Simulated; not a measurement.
# LuLi2, r2SCAN: a self-consistent calculation at fixed positions

Program: an electronic-structure code (development build), plane waves with its own PAW datasets. The cell is a known structure type with other elements put in, at an estimated volume. It was generated, and needn't be a real material.

## Input

Lengths are in Å, energies in eV and positions fractional. Keys for the starting density, mixing and convergence are left out.

```yaml
crystal:
  lattice:
    - [0.0, 2.912106, 2.912106]
    - [2.912106, 0.0, 2.912106]
    - [2.912106, 2.912106, 0.0]
  atoms:
    - { symbol: Lu, position: [0.0, 0.0, 0.0] }
    - { symbol: Li, position: [0.25, 0.25, 0.25] }
    - { symbol: Li, position: [0.75, 0.75, 0.75] }
kpoints:
  mp_grid: { grid: [5, 5, 5], shift: [0.0, 0.0, 0.0] }
magnetization:
  spin_polarized: false
scf:
  occupations: { method: fermi_dirac }
  lower_state_search: "off"
hamiltonian:
  pseudopotentials: { kind: paw }
  xc: r2scan
basis:
  ecutwfc: 500
```

## Result

- Free energy: -15149.6010 eV per cell, -5049.8670 eV per atom (its zero depends on the PAW datasets)
- Energy extrapolated to zero smearing: -15149.5298 eV per cell
- Valence electrons: 31
- k-points at the start of the run: 10
- Spin: not polarised

Electrons near each atom are the smooth valence density's integral over a sphere (radii in Å: Lu 1.40, Li 1.40). The spheres may overlap, only waves up to 11 Å⁻¹ are summed, and the values aren't ionic charges.

| Atom | Electrons |
|---|---|
| Lu 1 | 23.06 |
| Li 2 | 3.19 |
| Li 3 | 3.19 |

Long-wave Fourier components of the smooth valence density, as its integral over the cell times exp(-iG·r), in electrons:

| h k l | d, Å | Re | Im |
|---|---|---|---|
| 0 0 1 | 3.363 | 18.2 | 0.00 |
| 0 1 0 | 3.363 | 18.2 | 0.00 |
| 1 0 0 | 3.363 | 18.2 | 0.00 |
| 1 1 1 | 3.363 | 18.2 | 0.00 |
| 0 1 1 | 2.912 | 13.3 | 0.00 |
| 1 0 1 | 2.912 | 13.3 | 0.00 |
| 1 1 0 | 2.912 | 13.3 | 0.00 |
| 0 1 -1 | 2.059 | 16.0 | 0.00 |
| 1 0 -1 | 2.059 | 16.0 | 0.00 |
| 1 1 2 | 2.059 | 16.0 | 0.00 |
| 1 -1 0 | 2.059 | 16.0 | 0.00 |
| 1 2 1 | 2.059 | 16.0 | 0.00 |
| 2 1 1 | 2.059 | 16.0 | 0.00 |
| 0 1 2 | 1.756 | 10.8 | 0.00 |

This state isn't known to be the ground state.
